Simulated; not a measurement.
# As2Cs2H4O8, a composed functional: a self-consistent calculation at fixed positions

Program: an electronic-structure code (development build), plane waves with its own PAW datasets. The cell matches entry 1530078 of the Crystallography Open Database, at 0.990 times its volume per atom.

## Input

Lengths are in Å, energies in eV and positions fractional. Keys for the starting density, mixing and convergence are left out.

```yaml
crystal:
  lattice:
    - [0.0, 5.53260647, 3.92160793]
    - [5.73840368, 0.0, 3.92160793]
    - [5.73840368, 5.53260647, 0.0]
  atoms:
    - { symbol: As, position: [0.0, 0.0, 0.0] }
    - { symbol: As, position: [0.25, 0.25, 0.25] }
    - { symbol: Cs, position: [0.4877, 0.4877, 0.5123] }
    - { symbol: Cs, position: [0.7377, 0.7377, 0.7623] }
    - { symbol: H, position: [0.0863, 0.6463, 0.2731] }
    - { symbol: H, position: [0.6463, 0.0863, 0.9943] }
    - { symbol: H, position: [0.2557, 0.9769, 0.6037] }
    - { symbol: H, position: [0.9769, 0.2557, 0.1637] }
    - { symbol: O, position: [0.9779, 0.2729, 0.9659] }
    - { symbol: O, position: [0.2729, 0.9779, 0.7833] }
    - { symbol: O, position: [0.4667, 0.2841, 0.9771] }
    - { symbol: O, position: [0.2841, 0.4667, 0.2721] }
    - { symbol: O, position: [0.969, 0.7852, 0.2702] }
    - { symbol: O, position: [0.7852, 0.969, 0.9756] }
    - { symbol: O, position: [0.2744, 0.9798, 0.4648] }
    - { symbol: O, position: [0.9798, 0.2744, 0.281] }
kpoints:
  mp_grid: { grid: [3, 3, 3], shift: [0.5, 0.5, 0.0] }
magnetization:
  spin_polarized: false
scf:
  occupations: { method: cold, width: 0.0437 }
  lower_state_search: "off"
hamiltonian:
  pseudopotentials: { kind: paw }
  xc: { exchange: r2scan, correlation: pbe }
basis:
  ecutwfc: 500
```

## Result

- Free energy: -25714.3205 eV per cell, -1607.1450 eV per atom (its zero depends on the PAW datasets)
- Energy extrapolated to zero smearing: -25714.3205 eV per cell
- Valence electrons: 100
- k-points at the start of the run: 8
- Spin: not polarised

Electrons near each atom are the smooth valence density's integral over a sphere (radii in Å: As 1.40, Cs 1.40, H 0.66, O 0.95). The spheres may overlap, only waves up to 11 Å⁻¹ are summed, and the values aren't ionic charges.

| Atom | Electrons |
|---|---|
| As 1 | 16.78 |
| As 2 | 16.78 |
| Cs 3 | 6.71 |
| Cs 4 | 6.71 |
| H 5 | 0.93 |
| H 6 | 0.93 |
| H 7 | 0.93 |
| H 8 | 0.93 |
| O 9 | 5.78 |
| O 10 | 5.78 |
| O 11 | 5.78 |
| O 12 | 5.78 |
| O 13 | 6.00 |
| O 14 | 6.00 |
| O 15 | 6.00 |
| O 16 | 6.00 |

Long-wave Fourier components of the smooth valence density, as its integral over the cell times exp(-iG·r), in electrons:

| h k l | d, Å | Re | Im |
|---|---|---|---|
| 0 0 1 | 5.589 | 17.3 | -16.3 |
| 0 1 0 | 5.589 | 16.3 | -17.3 |
| 1 0 0 | 5.589 | 16.3 | -17.3 |
| 1 1 1 | 5.589 | 17.3 | 16.3 |
| 1 1 2 | 3.983 | 33.4 | 0.00 |
| 1 -1 0 | 3.983 | 33.4 | 0.00 |
| 0 1 2 | 3.284 | 17.3 | 2.30 |
| 0 2 1 | 3.284 | 2.30 | 17.3 |
| 1 2 2 | 3.284 | 17.3 | -2.30 |
| 1 -1 -1 | 3.284 | 2.30 | 17.3 |
| 1 0 -1 | 3.238 | 27.3 | 19.3 |
| 1 2 1 | 3.238 | 27.3 | 19.3 |
| 1 0 2 | 3.205 | 1.32 | 17.3 |
| 1 -1 1 | 3.205 | 17.3 | -1.32 |

This state isn't known to be the ground state.
